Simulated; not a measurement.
# Zr2O8Ge2, a composed functional: a self-consistent calculation at fixed positions

Program: an electronic-structure code (development build), plane waves with its own PAW datasets. The cell is a slab in vacuum. It was generated, and needn't be a real material.

## Input

Lengths are in Å, energies in eV and positions fractional. Keys for the starting density, mixing and convergence are left out.

```yaml
crystal:
  lattice:
    - [4.694185, 0.0, 0.0]
    - [2.606737, 5.715812, 0.0]
    - [0.0, 0.0, 12.710908]
  atoms:
    - { symbol: Zr, position: [0.460643, 0.16952, 0.186144] }
    - { symbol: Zr, position: [0.703583, 0.596791, 0.10746] }
    - { symbol: O, position: [0.321869, 0.92033, 0.108611] }
    - { symbol: O, position: [0.127642, 0.394916, 0.053619] }
    - { symbol: O, position: [0.71273, 0.133135, 0.327647] }
    - { symbol: O, position: [0.421682, 0.540225, 0.215946] }
    - { symbol: O, position: [0.825004, 0.835529, 0.187752] }
    - { symbol: O, position: [0.977032, 0.411021, 0.235807] }
    - { symbol: O, position: [0.306364, 0.951819, 0.304555] }
    - { symbol: O, position: [0.707638, 0.236358, 0.079234] }
    - { symbol: Ge, position: [0.979881, 0.022036, 0.02141] }
    - { symbol: Ge, position: [0.141637, 0.732525, 0.276412] }
kpoints:
  mp_grid: { grid: [4, 3, 1], shift: [0.0, 0.0, 0.0] }
magnetization:
  spin_polarized: false
scf:
  occupations: { method: fermi_dirac }
  lower_state_search: "off"
hamiltonian:
  pseudopotentials: { kind: paw }
  xc: { exchange: pbe, correlation: vwn5 }
basis:
  ecutwfc: 420
```

## Result

- Free energy: -21720.6879 eV per cell, -1810.0573 eV per atom (its zero depends on the PAW datasets)
- Energy extrapolated to zero smearing: -21720.5510 eV per cell
- Valence electrons: 100
- k-points at the start of the run: 7
- Spin: not polarised

Electrons near each atom are the smooth valence density's integral over a sphere (radii in Å: Zr 1.40, O 0.95, Ge 1.40). The spheres may overlap, only waves up to 11 Å⁻¹ are summed, and the values aren't ionic charges.

| Atom | Electrons |
|---|---|
| Zr 1 | 10.39 |
| Zr 2 | 10.49 |
| O 3 | 5.85 |
| O 4 | 5.66 |
| O 5 | 5.39 |
| O 6 | 6.04 |
| O 7 | 5.91 |
| O 8 | 5.58 |
| O 9 | 5.52 |
| O 10 | 6.06 |
| Ge 11 | 14.14 |
| Ge 12 | 14.66 |

Long-wave Fourier components of the smooth valence density, as its integral over the cell times exp(-iG·r), in electrons:

| h k l | d, Å | Re | Im |
|---|---|---|---|
| 0 0 1 | 12.711 | 39.0 | -69.2 |
| 0 0 2 | 6.356 | -17.9 | -28.7 |
| 0 1 0 | 5.716 | 10.4 | 1.70 |
| 0 1 1 | 5.213 | 9.80 | -7.80 |
| 0 1 -1 | 5.213 | -2.09 | -2.93 |
| 1 1 0 | 4.409 | 12.0 | 4.71 |
| 1 0 0 | 4.271 | 8.13 | -1.92 |
| 0 1 2 | 4.250 | 4.14 | -6.53 |
| 0 1 -2 | 4.250 | 10.0 | -17.0 |
| 0 0 3 | 4.237 | 5.62 | 1.21 |
| 1 1 1 | 4.166 | 10.4 | -9.24 |
| 1 1 -1 | 4.166 | -3.05 | -0.92 |
| 1 0 1 | 4.049 | 2.74 | 6.27 |
| 1 0 -1 | 4.049 | 11.8 | 4.45 |

This state isn't known to be the ground state.
